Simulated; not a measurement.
# CrTe, PBE +U: a self-consistent calculation at fixed positions

Program: an electronic-structure code (development build), plane waves with its own PAW datasets. The cell is a known structure type with other elements put in, at an estimated volume. It was generated, and needn't be a real material.

## Input

Lengths are in Å, energies in eV and positions fractional. Keys for the starting density, mixing and convergence are left out.

```yaml
crystal:
  lattice:
    - [0.0, 2.87587119, 2.87587119]
    - [2.87587119, 0.0, 2.87587119]
    - [2.87587119, 2.87587119, 0.0]
  atoms:
    - { symbol: Cr, position: [0.0, 0.0, 0.0], spin: -0.11 }
    - { symbol: Te, position: [0.5, 0.5, 0.5] }
kpoints:
  mp_grid: { grid: [5, 5, 5], shift: [0.0, 0.0, 0.0] }
magnetization:
  spin_polarized: true
scf:
  occupations: { method: gaussian, width: 0.0165 }
  lower_state_search: "off"
hamiltonian:
  pseudopotentials: { kind: paw }
  xc: pbe
  hubbard:
    projectors: all-electron-ortho-atomic
    sites: [{ species: Cr, l: d, u_eff: 1.68 }]
basis:
  ecutwfc: 420
```

## Result

- Free energy: -10356.9723 eV per cell, -5178.4862 eV per atom (its zero depends on the PAW datasets)
- Valence electrons: 30
- Spin: collinear
- Total spin moment of the cell: about -4.0 μB

Electrons near each atom are the smooth valence density's integral over a sphere (radii in Å: Cr 1.40, Te 1.40). The spheres may overlap, only waves up to 11 Å⁻¹ are summed, and the values aren't ionic charges. The spin moments are the program's own, from other spheres that don't overlap.

| Atom | Electrons | Spin moment, μB |
|---|---|---|
| Cr 1 | 12.97 | -3.89 |
| Te 2 | 14.20 | 0.21 |

Eigenvalues of the Hubbard occupation matrices (spin up; spin down):

- Cr 1 3d: 0.03 0.03 0.03 0.13 0.13; 0.79 0.79 0.98 0.98 0.98

Long-wave Fourier components of the smooth valence density, as its integral over the cell times exp(-iG·r), in electrons:

| h k l | d, Å | Re | Im |
|---|---|---|---|
| 0 1 0 | 3.321 | -0.24 | 0.00 |
| 1 0 0 | 3.321 | -0.24 | 0.00 |
| 1 1 1 | 3.321 | -0.24 | 0.00 |
| 0 0 1 | 3.321 | -0.24 | 0.00 |
| 0 1 1 | 2.876 | 18.2 | 0.00 |
| 1 0 1 | 2.876 | 18.2 | 0.00 |
| 1 1 0 | 2.876 | 18.2 | 0.00 |
| 1 2 1 | 2.034 | 12.9 | 0.00 |
| 2 1 1 | 2.034 | 12.9 | 0.00 |
| 0 1 -1 | 2.034 | 12.9 | 0.00 |
| 1 0 -1 | 2.034 | 12.9 | 0.00 |
| 1 1 2 | 2.034 | 12.9 | 0.00 |
| 1 -1 0 | 2.034 | 12.9 | 0.00 |
| 0 2 1 | 1.734 | 0.84 | 0.00 |

This state isn't known to be the ground state.
